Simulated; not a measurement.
# CFH3, revPBE0: a self-consistent calculation at fixed positions

Program: an electronic-structure code (development build), plane waves with its own PAW datasets. The system is an isolated atom, molecule or cluster in a periodic box.

## Input

Lengths are in Å, energies in eV and positions fractional. Keys for the starting density, mixing and convergence are left out.

```yaml
crystal:
  lattice:
    - [11.332578, 0.0, 0.0]
    - [0.0, 11.499963, 0.0]
    - [0.0, 0.0, 11.023584]
  atoms:
    - { symbol: C, position: [0.457966248, 0.523949715, 0.510952732], spin: 0.5 }
    - { symbol: F, position: [0.577326016, 0.534678527, 0.511187619], spin: 0.5 }
    - { symbol: H, position: [0.442061679, 0.430893637, 0.511826989] }
    - { symbol: H, position: [0.422673984, 0.569106363, 0.579022966] }
    - { symbol: H, position: [0.42558193, 0.55965721, 0.420977034] }
kpoints:
  mp_grid: { grid: [1, 1, 1], shift: [0, 0, 0] }
magnetization:
  spin_polarized: true
scf:
  occupations: { method: fermi_dirac }
hamiltonian:
  pseudopotentials: { kind: paw }
  xc: revpbe0
basis:
  ecutwfc: 420
total_charge: 1
```

## Result

- Free energy: -1098.2730 eV per cell, -219.6546 eV per atom (its zero depends on the PAW datasets)
- Energy extrapolated to zero smearing: -1098.2730 eV per cell
- Valence electrons: 13
- k-points at the start of the run: 1
- Spin: collinear
- Total spin moment of the cell: about 1.0 μB

Electrons near each atom are the smooth valence density's integral over a sphere (radii in Å: C 1.06, F 0.96, H 0.66). The spheres may overlap, only waves up to 11 Å⁻¹ are summed, and the values aren't ionic charges. The spin moments are the program's own, from other spheres that don't overlap.

| Atom | Electrons | Spin moment, μB |
|---|---|---|
| C 1 | 4.87 | 0.04 |
| F 2 | 6.63 | 0.39 |
| H 3 | 0.81 | 0.06 |
| H 4 | 1.00 | 0.00 |
| H 5 | 0.70 | 0.13 |

Long-wave Fourier components of the smooth valence density, as its integral over the cell times exp(-iG·r), in electrons:

| h k l | d, Å | Re | Im |
|---|---|---|---|
| 0 1 0 | 11.500 | -12.3 | 2.28 |
| 1 0 0 | 11.333 | -11.6 | 1.19 |
| 0 0 1 | 11.024 | -12.5 | 0.82 |
| 1 1 0 | 8.072 | 10.6 | -3.20 |
| 1 -1 0 | 8.072 | 11.3 | 0.80 |
| 0 1 1 | 7.958 | 11.6 | -2.93 |
| 0 1 -1 | 7.958 | 12.0 | -1.39 |
| 1 0 1 | 7.902 | 11.0 | -1.99 |
| 1 0 -1 | 7.902 | 11.2 | -0.53 |
| 1 1 1 | 6.513 | -9.86 | 3.81 |
| 1 1 -1 | 6.513 | -10.4 | 2.49 |
| 1 -1 1 | 6.513 | -10.9 | 0.07 |
| 1 -1 -1 | 6.513 | -10.8 | -1.34 |
| 0 2 0 | 5.750 | 10.4 | -4.13 |

This state isn't known to be the ground state.
